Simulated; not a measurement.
# PdSe2Cs2Al4, a composed functional: a self-consistent calculation at fixed positions

Program: an electronic-structure code (development build), plane waves with its own PAW datasets. The cell is a known structure type with other elements put in, then strained and with its atoms displaced. It was generated, and needn't be a real material.

## Input

Lengths are in Å, energies in eV and positions fractional. Keys for the starting density, mixing and convergence are left out.

```yaml
crystal:
  lattice:
    - [-3.855681, 3.800821, 4.189406]
    - [3.859761, -3.79167, 4.184668]
    - [3.835966, 3.771955, -4.180856]
  atoms:
    - { symbol: Pd, position: [0.028496, 0.010849, 0.985143] }
    - { symbol: Se, position: [0.328342, 0.352212, 0.978108] }
    - { symbol: Se, position: [0.657088, 0.613462, 0.004901] }
    - { symbol: Cs, position: [0.780667, 0.274919, 0.549721] }
    - { symbol: Cs, position: [0.256675, 0.732616, 0.486095] }
    - { symbol: Al, position: [0.209682, 0.203173, 0.385193] }
    - { symbol: Al, position: [0.187694, 0.764579, 0.944138] }
    - { symbol: Al, position: [0.829221, 0.803767, 0.599839] }
    - { symbol: Al, position: [0.803663, 0.262856, 0.012087] }
kpoints:
  mp_grid: { grid: [2, 2, 2], shift: [0, 0, 0] }
magnetization:
  spin_polarized: false
scf:
  occupations: { method: fermi_dirac }
hamiltonian:
  pseudopotentials: { kind: paw }
  xc:
    exchange: hjs_pbesol
    correlation: pbesol
    exx: { coeff: 0.215, omega: 0.284 }
basis:
  ecutwfc: 420
```

## Result

The hybrid ran on the mesh above. Its free energy and density were then corrected to a 3×3×4 mesh, by adding the change that a PBEsol run showed between the two meshes.

- Free energy: -31124.0810 eV per cell, -3458.2312 eV per atom (its zero depends on the PAW datasets)
- Valence electrons: 80
- k-points at the start of the run: 8
- Spin: not polarised

Electrons near each atom are the smooth valence density's integral over a sphere (radii in Å: Pd 1.40, Se 1.40, Cs 1.40, Al 1.40). The spheres may overlap, only waves up to 11 Å⁻¹ are summed, and the values aren't ionic charges.

| Atom | Electrons |
|---|---|
| Pd 1 | 17.88 |
| Se 2 | 14.93 |
| Se 3 | 14.89 |
| Cs 4 | 6.75 |
| Cs 5 | 6.73 |
| Al 6 | 2.10 |
| Al 7 | 2.09 |
| Al 8 | 2.32 |
| Al 9 | 1.78 |

Long-wave Fourier components of the smooth valence density, as its integral over the cell times exp(-iG·r), in electrons:

| h k l | d, Å | Re | Im |
|---|---|---|---|
| 0 1 0 | 5.669 | -3.95 | -3.11 |
| 1 0 -1 | 5.663 | 1.91 | -4.40 |
| 1 0 0 | 5.623 | 4.69 | -3.72 |
| 0 1 -1 | 5.611 | -4.05 | -4.00 |
| 1 -1 0 | 5.412 | 31.0 | -3.01 |
| 0 0 1 | 5.384 | 32.3 | 4.68 |
| 1 1 -1 | 4.187 | 3.32 | -5.88 |
| 1 -1 -1 | 3.848 | 42.9 | -5.19 |
| 1 -1 1 | 3.786 | 42.7 | -2.55 |
| 2 0 -1 | 3.313 | 9.14 | -6.99 |
| 0 2 -1 | 3.310 | 19.7 | -2.02 |
| 1 1 0 | 3.309 | 12.9 | -4.83 |
| 1 1 -2 | 3.301 | 15.8 | -5.03 |
| 2 -1 -1 | 3.180 | 0.89 | -3.91 |

This state isn't known to be the ground state.
